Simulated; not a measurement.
# DyPb3, PBE: a self-consistent calculation at fixed positions

Program: an electronic-structure code (development build), plane waves with its own PAW datasets. The cell is strained, with displaced atoms. It was generated, and needn't be a real material.

## Input

Lengths are in Å, energies in eV and positions fractional. Keys for the starting density, mixing and convergence are left out.

```yaml
crystal:
  lattice:
    - [4.878241, 0.058104, -0.095456]
    - [0.058104, 4.882582, 0.070552]
    - [-0.095456, 0.070552, 4.899852]
  atoms:
    - { symbol: Dy, position: [0.991619, 0.991641, 0.989954] }
    - { symbol: Pb, position: [0.953449, 0.48878, 0.483723] }
    - { symbol: Pb, position: [0.475456, 0.011727, 0.488216] }
    - { symbol: Pb, position: [0.515728, 0.475914, 0.003316] }
kpoints:
  mp_grid: { grid: [4, 4, 4], shift: [0.0, 0.5, 0.5] }
magnetization:
  spin_polarized: true
scf:
  occupations: { method: fermi_dirac }
hamiltonian:
  pseudopotentials: { kind: paw }
  xc: pbe
basis:
  ecutwfc: 420
```

## Result

- Free energy: -46325.9690 eV per cell, -11581.4923 eV per atom (its zero depends on the PAW datasets)
- Energy extrapolated to zero smearing: -46325.8909 eV per cell
- Valence electrons: 62
- k-points at the start of the run: 32
- Spin: collinear
- Total spin moment of the cell: about 4.5 μB

Electrons near each atom are the smooth valence density's integral over a sphere (radii in Å: Dy 1.40, Pb 1.40). The spheres may overlap, only waves up to 11 Å⁻¹ are summed, and the values aren't ionic charges. The spin moments are the program's own, from other spheres that don't overlap.

| Atom | Electrons | Spin moment, μB |
|---|---|---|
| Dy 1 | 17.77 | 4.51 |
| Pb 2 | 12.06 | -0.01 |
| Pb 3 | 12.05 | -0.01 |
| Pb 4 | 12.06 | -0.01 |

Long-wave Fourier components of the smooth valence density, as its integral over the cell times exp(-iG·r), in electrons:

| h k l | d, Å | Re | Im |
|---|---|---|---|
| 0 0 1 | 4.895 | 5.53 | -1.09 |
| 0 1 0 | 4.880 | 5.58 | -2.32 |
| 1 0 0 | 4.874 | 5.19 | 3.36 |
| 1 0 -1 | 3.525 | 5.36 | -0.41 |
| 0 1 1 | 3.508 | 5.07 | 1.94 |
| 1 1 0 | 3.492 | 5.70 | -1.86 |
| 1 -1 0 | 3.407 | 5.32 | -5.83 |
| 0 1 -1 | 3.406 | 5.37 | -0.62 |
| 1 0 1 | 3.388 | 5.52 | 1.24 |
| 1 -1 -1 | 2.862 | 33.1 | -0.43 |
| 1 1 -1 | 2.853 | 33.1 | 2.89 |
| 1 1 1 | 2.833 | 32.1 | 6.47 |
| 1 -1 1 | 2.735 | 31.0 | 3.08 |
| 0 0 2 | 2.448 | 27.9 | 3.14 |

This state isn't known to be the ground state. An open f shell has many self-consistent states, and a run often ends in a higher one.
